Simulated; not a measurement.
# As8Ta2Si2, a composed functional: a self-consistent calculation at fixed positions

Program: an electronic-structure code (development build), plane waves with its own PAW datasets. The cell is disordered. It was generated, and needn't be a real material.

## Input

Lengths are in Å, energies in eV and positions fractional. Keys for the starting density, mixing and convergence are left out.

```yaml
crystal:
  lattice:
    - [5.768425, -1.856287, 0.223316]
    - [0.923879, 7.237572, -0.155701]
    - [-0.57396, 0.761219, 5.396188]
  atoms:
    - { symbol: As, position: [0.724208, 0.84461, 0.137841] }
    - { symbol: As, position: [0.948958, 0.910696, 0.585523] }
    - { symbol: As, position: [0.894327, 0.612934, 0.895801] }
    - { symbol: As, position: [0.212562, 0.81142, 0.16703] }
    - { symbol: As, position: [0.898093, 0.5978, 0.421108] }
    - { symbol: As, position: [0.683537, 0.271496, 0.837294] }
    - { symbol: As, position: [0.031738, 0.102803, 0.95658] }
    - { symbol: As, position: [0.457385, 0.645508, 0.511922] }
    - { symbol: Ta, position: [0.55836, 0.134467, 0.339899] }
    - { symbol: Ta, position: [0.108211, 0.290551, 0.405666] }
    - { symbol: Si, position: [0.377356, 0.904514, 0.754706] }
    - { symbol: Si, position: [0.541032, 0.505841, 0.127478] }
kpoints:
  mp_grid: { grid: [3, 3, 4], shift: [0.5, 0.0, 0.0] }
magnetization:
  spin_polarized: false
scf:
  occupations: { method: fermi_dirac }
  lower_state_search: "off"
hamiltonian:
  pseudopotentials: { kind: paw }
  xc: { exchange: r2scan, correlation: pbe }
basis:
  ecutwfc: 500
```

## Result

- Free energy: -60063.6394 eV per cell, -5005.3033 eV per atom (its zero depends on the PAW datasets)
- Energy extrapolated to zero smearing: -60063.5001 eV per cell
- Valence electrons: 154
- k-points at the start of the run: 19
- Spin: not polarised

Electrons near each atom are the smooth valence density's integral over a sphere (radii in Å: As 1.40, Ta 1.40, Si 1.40). The spheres may overlap, only waves up to 11 Å⁻¹ are summed, and the values aren't ionic charges.

| Atom | Electrons |
|---|---|
| As 1 | 14.23 |
| As 2 | 14.21 |
| As 3 | 14.15 |
| As 4 | 14.16 |
| As 5 | 14.28 |
| As 6 | 13.97 |
| As 7 | 14.10 |
| As 8 | 14.03 |
| Ta 9 | 10.81 |
| Ta 10 | 10.74 |
| Si 11 | 3.13 |
| Si 12 | 3.28 |

Long-wave Fourier components of the smooth valence density, as its integral over the cell times exp(-iG·r), in electrons:

| h k l | d, Å | Re | Im |
|---|---|---|---|
| 0 1 0 | 7.147 | 7.70 | 19.9 |
| 1 0 0 | 5.937 | 23.0 | 22.4 |
| 0 0 1 | 5.429 | -3.08 | -10.8 |
| 1 -1 0 | 5.019 | 5.58 | -12.2 |
| 0 1 1 | 4.514 | 24.7 | -9.77 |
| 1 1 0 | 4.218 | 5.09 | 0.30 |
| 1 0 -1 | 4.196 | 18.2 | 0.70 |
| 0 1 -1 | 4.154 | -0.05 | -0.61 |
| 1 -1 -1 | 3.962 | -12.1 | -12.6 |
| 1 0 1 | 3.840 | -3.98 | 14.5 |
| 0 2 0 | 3.573 | -17.9 | -14.5 |
| 1 -1 1 | 3.459 | 2.24 | -4.08 |
| 1 1 -1 | 3.351 | 3.09 | -20.3 |
| 1 -2 0 | 3.330 | 6.21 | 2.25 |

This state isn't known to be the ground state.
